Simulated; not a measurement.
# PdMn3N, a composed functional: a self-consistent calculation at fixed positions

Program: an electronic-structure code (development build), plane waves with its own PAW datasets. The cell is a known structure type with other elements put in, then strained and with its atoms displaced. It was generated, and needn't be a real material.

## Input

Lengths are in Å, energies in eV and positions fractional. Keys for the starting density, mixing and convergence are left out.

```yaml
crystal:
  lattice:
    - [3.997051, -0.030859, -0.004561]
    - [-0.030859, 4.027935, -0.015921]
    - [-0.004561, -0.015921, 3.974953]
  atoms:
    - { symbol: Pd, position: [0.995096, 0.038261, 0.009435], spin: 1.0 }
    - { symbol: Mn, position: [0.001311, 0.52517, 0.502638], spin: 4.5 }
    - { symbol: Mn, position: [0.427011, 0.97178, 0.568828], spin: 4.5 }
    - { symbol: Mn, position: [0.532604, 0.486938, 0.994664], spin: 4.5 }
    - { symbol: "N", position: [0.491616, 0.514956, 0.45619] }
kpoints:
  mp_grid: { grid: [3, 3, 3], shift: [0, 0, 0] }
magnetization:
  spin_polarized: true
scf:
  occupations: { method: gaussian, width: 0.1139 }
hamiltonian:
  pseudopotentials: { kind: paw }
  xc:
    exchange: pbe
    correlation: pbe
    exx: { coeff: 0.117, omega: 0.112 }
basis:
  ecutwfc: 420
```

## Result

The hybrid ran on the mesh above. Its free energy and density were then corrected to a 5×5×5 mesh, by adding the change that a PBE run showed between the two meshes.

- Free energy: -19053.9262 eV per cell, -3810.7852 eV per atom (its zero depends on the PAW datasets)
- Valence electrons: 68
- k-points at the start of the run: 14
- Spin: collinear
- Total spin moment of the cell: about 3.7 μB

Electrons near each atom are the smooth valence density's integral over a sphere (radii in Å: Pd 1.40, Mn 1.40, N 1.02). The spheres may overlap, only waves up to 11 Å⁻¹ are summed, and the values aren't ionic charges. The spin moments are the program's own, from other spheres that don't overlap.

| Atom | Electrons | Spin moment, μB |
|---|---|---|
| Pd 1 | 17.44 | 0.08 |
| Mn 2 | 14.66 | 3.29 |
| Mn 3 | 14.68 | -3.21 |
| Mn 4 | 14.78 | 3.09 |
| N 5 | 5.13 | -0.02 |

Long-wave Fourier components of the smooth valence density, as its integral over the cell times exp(-iG·r), in electrons:

| h k l | d, Å | Re | Im |
|---|---|---|---|
| 0 1 0 | 4.027 | -2.33 | 0.07 |
| 1 0 0 | 3.997 | -0.43 | -2.76 |
| 0 0 1 | 3.975 | -0.70 | 3.70 |
| 1 -1 0 | 2.859 | 4.06 | -3.63 |
| 0 1 -1 | 2.840 | 5.70 | -10.9 |
| 1 0 -1 | 2.822 | 0.79 | 10.3 |
| 0 1 1 | 2.818 | 4.01 | -3.03 |
| 1 1 0 | 2.815 | 6.12 | -7.92 |
| 1 0 1 | 2.815 | 4.28 | 2.98 |
| 1 -1 1 | 2.325 | 31.8 | -1.52 |
| 1 -1 -1 | 2.317 | 29.0 | 7.59 |
| 1 1 -1 | 2.305 | 27.3 | 4.36 |
| 1 1 1 | 2.290 | 31.1 | -3.54 |
| 0 2 0 | 2.014 | 30.4 | -2.32 |

This state isn't known to be the ground state.
